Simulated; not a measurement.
# SmSe, PBE: a self-consistent calculation at fixed positions

Program: an electronic-structure code (development build), plane waves with its own PAW datasets. The cell is a known structure type with other elements put in, then strained and with its atoms displaced. It was generated, and needn't be a real material.

## Input

Lengths are in Å, energies in eV and positions fractional. Keys for the starting density, mixing and convergence are left out.

```yaml
crystal:
  lattice:
    - [-0.009107, 2.979017, 2.993944]
    - [2.984927, -0.00228, 2.987117]
    - [2.981951, 2.969215, 0.000696]
  atoms:
    - { symbol: Sm, position: [0.109055, 0.960888, 0.936774] }
    - { symbol: Se, position: [0.446433, 0.482988, 0.584306] }
kpoints:
  mp_grid: { grid: [5, 5, 5], shift: [0.0, 0.5, 0.5] }
magnetization:
  spin_polarized: false
scf:
  occupations: { method: fermi_dirac }
  lower_state_search: "off"
hamiltonian:
  pseudopotentials: { kind: paw }
  xc: pbe
basis:
  ecutwfc: 420
```

## Result

- Free energy: -13712.0579 eV per cell, -6856.0289 eV per atom (its zero depends on the PAW datasets)
- Energy extrapolated to zero smearing: -13711.6735 eV per cell
- Valence electrons: 32
- k-points at the start of the run: 63
- Spin: not polarised

Electrons near each atom are the smooth valence density's integral over a sphere (radii in Å: Sm 1.40, Se 1.40). The spheres may overlap, only waves up to 11 Å⁻¹ are summed, and the values aren't ionic charges.

| Atom | Electrons |
|---|---|
| Sm 1 | 13.88 |
| Se 2 | 15.34 |

Long-wave Fourier components of the smooth valence density, as the integral over the cell of the density times exp(-iG·r), in electrons:

| h k l | d, Å | Re | Im |
|---|---|---|---|
| 1 0 0 | 3.456 | -3.60 | -10.2 |
| 0 1 0 | 3.446 | -2.29 | 1.13 |
| 1 1 1 | 3.442 | -2.03 | 0.61 |
| 0 0 1 | 3.441 | -1.18 | 9.86 |
| 1 1 0 | 2.990 | 17.7 | 0.99 |
| 0 1 1 | 2.988 | 16.8 | 0.71 |
| 1 0 1 | 2.975 | 19.0 | -4.55 |
| 1 0 -1 | 2.116 | 7.95 | 1.27 |
| 1 -1 0 | 2.113 | 11.3 | -2.65 |
| 2 1 1 | 2.112 | 12.2 | -1.71 |
| 1 2 1 | 2.111 | 13.6 | 1.29 |
| 0 1 -1 | 2.106 | 12.1 | 4.02 |
| 1 1 2 | 2.104 | 11.9 | -2.78 |
| 2 1 0 | 1.805 | -3.08 | -8.74 |

This state isn't known to be the ground state. Spin polarisation was switched off, and a magnetic state may lie much lower.
